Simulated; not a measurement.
# WC, PBE: a self-consistent calculation at fixed positions

Program: an electronic-structure code (development build), plane waves with its own PAW datasets. The cell matches entry 2100648 of the Crystallography Open Database, at 0.993 times its volume per atom.

## Input

Lengths are in Å, energies in eV and positions fractional. Keys for the starting density, mixing and convergence are left out.

```yaml
crystal:
  lattice:
    - [1.441506, 2.496759, 0.0]
    - [-1.441506, 2.496759, 0.0]
    - [0.0, 0.0, 2.814379]
  atoms:
    - { symbol: W, position: [0.0, 0.0, 0.0] }
    - { symbol: C, position: [0.6667, 0.6666, 0.5] }
kpoints:
  mp_grid: { grid: [7, 7, 6], shift: [0.0, 0.0, 0.5] }
magnetization:
  spin_polarized: false
scf:
  occupations: { method: fermi_dirac }
  lower_state_search: "off"
hamiltonian:
  pseudopotentials: { kind: paw }
  xc: pbe
basis:
  ecutwfc: 420
```

## Result

- Free energy: -10636.0283 eV per cell, -5318.0141 eV per atom (its zero depends on the PAW datasets)
- Energy extrapolated to zero smearing: -10636.0226 eV per cell
- Valence electrons: 18
- k-points at the start of the run: 48
- Spin: not polarised

Electrons near each atom are the smooth valence density's integral over a sphere (radii in Å: W 1.40, C 1.06). The spheres may overlap, only waves up to 11 Å⁻¹ are summed, and the values aren't ionic charges.

| Atom | Electrons |
|---|---|
| W 1 | 13.09 |
| C 2 | 4.15 |

Long-wave Fourier components of the smooth valence density, as its integral over the cell times exp(-iG·r), in electrons:

| h k l | d, Å | Re | Im |
|---|---|---|---|
| 0 0 1 | 2.814 | 4.57 | 0.00 |
| 0 1 0 | 2.497 | 4.80 | 1.61 |
| 1 0 0 | 2.497 | 4.80 | 1.61 |
| 1 1 0 | 2.497 | 4.80 | -1.61 |
| 0 1 1 | 1.868 | 3.85 | -0.91 |
| 0 1 -1 | 1.868 | 3.85 | -0.91 |
| 1 0 1 | 1.868 | 3.85 | -0.91 |
| 1 0 -1 | 1.868 | 3.85 | -0.91 |
| 1 1 1 | 1.868 | 3.85 | 0.91 |
| 1 1 -1 | 1.868 | 3.85 | 0.91 |
| 1 2 0 | 1.442 | 1.99 | 0.00 |
| 1 -1 0 | 1.442 | 1.99 | 0.00 |
| 2 1 0 | 1.442 | 1.99 | 0.00 |
| 0 0 2 | 1.407 | 1.80 | 0.00 |

This state isn't known to be the ground state.
